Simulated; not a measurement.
# InSbHo3, PBE: a self-consistent calculation at fixed positions

Program: an electronic-structure code (development build), plane waves with its own PAW datasets. The cell is a known structure type with other elements put in, at an estimated volume. It was generated, and needn't be a real material.

## Input

Lengths are in Å, energies in eV and positions fractional. Keys for the starting density, mixing and convergence are left out.

```yaml
crystal:
  lattice:
    - [4.992686, 0.0, 0.0]
    - [0.0, 4.992686, 0.0]
    - [0.0, 0.0, 4.992686]
  atoms:
    - { symbol: In, position: [0.0, 0.0, 0.0] }
    - { symbol: Sb, position: [0.5, 0.5, 0.5] }
    - { symbol: Ho, position: [0.5, 0.5, 0.0] }
    - { symbol: Ho, position: [0.0, 0.5, 0.5] }
    - { symbol: Ho, position: [0.5, 0.0, 0.5] }
kpoints:
  mp_grid: { grid: [4, 4, 4], shift: [0.0, 0.0, 0.0] }
magnetization:
  spin_polarized: false
scf:
  occupations: { method: fermi_dirac, width: 0.0478 }
  lower_state_search: "off"
hamiltonian:
  pseudopotentials: { kind: paw }
  xc: pbe
basis:
  ecutwfc: 420
```

## Result

- Free energy: -46028.6357 eV per cell, -9205.7271 eV per atom (its zero depends on the PAW datasets)
- Energy extrapolated to zero smearing: -46028.3434 eV per cell
- Valence electrons: 91
- k-points at the start of the run: 10
- Spin: not polarised

Electrons near each atom are the smooth valence density's integral over a sphere (radii in Å: In 1.40, Sb 1.40, Ho 1.40). The spheres may overlap, only waves up to 11 Å⁻¹ are summed, and the values aren't ionic charges.

| Atom | Electrons |
|---|---|
| In 1 | 11.44 |
| Sb 2 | 14.27 |
| Ho 3 | 19.33 |
| Ho 4 | 19.33 |
| Ho 5 | 19.33 |

Long-wave Fourier components of the smooth valence density, as its integral over the cell times exp(-iG·r), in electrons:

| h k l | d, Å | Re | Im |
|---|---|---|---|
| 0 0 1 | 4.993 | -19.2 | 0.00 |
| 0 1 0 | 4.993 | -19.2 | 0.00 |
| 1 0 0 | 4.993 | -19.2 | 0.00 |
| 0 1 1 | 3.530 | 3.83 | 0.00 |
| 0 1 -1 | 3.530 | 3.83 | 0.00 |
| 1 0 1 | 3.530 | 3.83 | 0.00 |
| 1 0 -1 | 3.530 | 3.83 | 0.00 |
| 1 1 0 | 3.530 | 3.83 | 0.00 |
| 1 -1 0 | 3.530 | 3.83 | 0.00 |
| 1 1 1 | 2.882 | 38.3 | 0.00 |
| 1 1 -1 | 2.882 | 38.3 | 0.00 |
| 1 -1 1 | 2.882 | 38.3 | 0.00 |
| 1 -1 -1 | 2.882 | 38.3 | 0.00 |
| 0 0 2 | 2.496 | 49.1 | 0.00 |

This state isn't known to be the ground state.
